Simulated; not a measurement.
# Ce5Cr2B6, r2SCAN: a self-consistent calculation at fixed positions

Program: an electronic-structure code (development build), plane waves with its own PAW datasets. The cell is a known structure type with other elements put in, at an estimated volume. It was generated, and needn't be a real material.

## Input

Lengths are in Å, energies in eV and positions fractional. Keys for the starting density, mixing and convergence are left out.

```yaml
crystal:
  lattice:
    - [2.78291224, 4.82014301, 0.0]
    - [-2.78291224, 4.82014301, 0.0]
    - [0.0, -3.21342901, 8.2414349]
  atoms:
    - { symbol: Ce, position: [0.253, 0.253, 0.759] }
    - { symbol: Ce, position: [0.747, 0.747, 0.241] }
    - { symbol: Cr, position: [0.109, 0.109, 0.327] }
    - { symbol: Cr, position: [0.891, 0.891, 0.673] }
    - { symbol: B, position: [0.864, 0.136, 0.5] }
    - { symbol: B, position: [0.5, 0.864, 0.5] }
    - { symbol: B, position: [0.136, 0.5, 0.5] }
    - { symbol: B, position: [0.136, 0.864, 0.5] }
    - { symbol: B, position: [0.5, 0.136, 0.5] }
    - { symbol: B, position: [0.864, 0.5, 0.5] }
    - { symbol: Ce, position: [0.0, 0.0, 0.0] }
    - { symbol: Ce, position: [0.416, 0.416, 0.248] }
    - { symbol: Ce, position: [0.584, 0.584, 0.752] }
kpoints:
  mp_grid: { grid: [4, 4, 3], shift: [0.5, 0.5, 0.0] }
magnetization:
  spin_polarized: false
scf:
  occupations: { method: fermi_dirac }
  lower_state_search: standard
hamiltonian:
  pseudopotentials: { kind: paw }
  xc: r2scan
basis:
  ecutwfc: 500
```

## Result

- Free energy: -40655.2117 eV per cell, -3127.3240 eV per atom (its zero depends on the PAW datasets)
- Energy extrapolated to zero smearing: -40654.9048 eV per cell
- Valence electrons: 106
- k-points at the start of the run: 16
- Spin: not polarised

Electrons near each atom are the smooth valence density's integral over a sphere (radii in Å: Ce 1.40, Cr 1.40, B 1.15). The spheres may overlap, only waves up to 11 Å⁻¹ are summed, and the values aren't ionic charges.

| Atom | Electrons |
|---|---|
| Ce 1 | 9.44 |
| Ce 2 | 9.44 |
| Cr 3 | 13.66 |
| Cr 4 | 13.66 |
| B 5 | 3.23 |
| B 6 | 3.23 |
| B 7 | 3.23 |
| B 8 | 3.23 |
| B 9 | 3.23 |
| B 10 | 3.23 |
| Ce 11 | 9.46 |
| Ce 12 | 9.39 |
| Ce 13 | 9.39 |

Long-wave Fourier components of the smooth valence density, as its integral over the cell times exp(-iG·r), in electrons:

| h k l | d, Å | Re | Im |
|---|---|---|---|
| 0 0 1 | 8.241 | -16.8 | 0.00 |
| 0 1 0 | 4.731 | 13.7 | 0.00 |
| 1 0 0 | 4.731 | 13.7 | 0.00 |
| 1 1 -1 | 4.731 | 13.7 | 0.00 |
| 0 1 -1 | 4.491 | 3.24 | 0.00 |
| 1 0 -1 | 4.491 | 3.24 | 0.00 |
| 1 1 0 | 4.491 | 3.24 | 0.00 |
| 0 0 2 | 4.121 | -21.5 | 0.00 |
| 0 1 1 | 3.801 | -8.43 | 0.00 |
| 1 0 1 | 3.801 | -8.43 | 0.00 |
| 1 1 -2 | 3.801 | -8.43 | 0.00 |
| 1 1 1 | 3.452 | -4.18 | 0.00 |
| 0 1 -2 | 3.452 | -4.18 | 0.00 |
| 1 0 -2 | 3.452 | -4.18 | 0.00 |

This state isn't known to be the ground state.
